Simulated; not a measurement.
# Ag4Ru2S4, a composed functional: a self-consistent calculation at fixed positions

Program: an electronic-structure code (development build), plane waves with its own PAW datasets. The cell is a known structure type with other elements put in, then strained and with its atoms displaced. It was generated, and needn't be a real material.

## Input

Lengths are in Å, energies in eV and positions fractional. Keys for the starting density, mixing and convergence are left out.

```yaml
crystal:
  lattice:
    - [3.897741, 0.009507, -0.016203]
    - [0.018841, 7.610825, 0.069458]
    - [-1.894619, 0.050014, 5.947505]
  atoms:
    - { symbol: Ag, position: [0.590623, 0.186018, 0.387438] }
    - { symbol: Ag, position: [0.385804, 0.649583, 0.135491] }
    - { symbol: Ag, position: [0.406257, 0.880105, 0.609026] }
    - { symbol: Ag, position: [0.711219, 0.332938, 0.901078] }
    - { symbol: Ru, position: [0.107699, 0.011445, 0.040844] }
    - { symbol: Ru, position: [0.023839, 0.471349, 0.529411] }
    - { symbol: S, position: [0.201722, 0.37966, 0.231161] }
    - { symbol: S, position: [0.83916, 0.863209, 0.270625] }
    - { symbol: S, position: [0.816411, 0.658375, 0.781006] }
    - { symbol: S, position: [0.223616, 0.137121, 0.742076] }
kpoints:
  mp_grid: { grid: [5, 3, 3], shift: [0.5, 0.5, 0.5] }
magnetization:
  spin_polarized: false
scf:
  occupations: { method: gaussian, width: 0.0258 }
  lower_state_search: "off"
hamiltonian:
  pseudopotentials: { kind: paw }
  xc: { exchange: { rpw86: 0.66, pbe: 0.34 }, correlation: lda }
basis:
  ecutwfc: 420
```

## Result

- Free energy: -46316.1320 eV per cell, -4631.6132 eV per atom (its zero depends on the PAW datasets)
- Energy extrapolated to zero smearing: -46316.1309 eV per cell
- Valence electrons: 132
- k-points at the start of the run: 23
- Spin: not polarised

Electrons near each atom are the smooth valence density's integral over a sphere (radii in Å: Ag 1.40, Ru 1.40, S 1.32). The spheres may overlap, only waves up to 11 Å⁻¹ are summed, and the values aren't ionic charges.

| Atom | Electrons |
|---|---|
| Ag 1 | 18.36 |
| Ag 2 | 18.22 |
| Ag 3 | 18.24 |
| Ag 4 | 18.21 |
| Ru 5 | 15.11 |
| Ru 6 | 14.97 |
| S 7 | 5.87 |
| S 8 | 5.48 |
| S 9 | 5.44 |
| S 10 | 5.63 |

Long-wave Fourier components of the smooth valence density, as its integral over the cell times exp(-iG·r), in electrons:

| h k l | d, Å | Re | Im |
|---|---|---|---|
| 0 1 0 | 7.610 | 0.95 | -8.07 |
| 0 0 1 | 5.939 | -0.62 | -4.12 |
| 0 1 1 | 4.724 | -1.26 | 2.37 |
| 0 1 -1 | 4.641 | -4.23 | 0.46 |
| 0 2 0 | 3.805 | -1.03 | 5.45 |
| 1 0 0 | 3.709 | -13.3 | -5.13 |
| 1 0 -1 | 3.698 | 12.8 | -5.10 |
| 1 1 0 | 3.348 | 13.9 | -12.5 |
| 1 -1 -1 | 3.328 | 13.8 | 6.15 |
| 1 1 -1 | 3.325 | 14.6 | -0.65 |
| 1 -1 0 | 3.321 | -28.0 | -4.87 |
| 0 2 1 | 3.231 | -21.9 | -4.09 |
| 0 2 -1 | 3.177 | 18.8 | -10.9 |
| 0 0 2 | 2.969 | 14.1 | -7.85 |

This state isn't known to be the ground state.
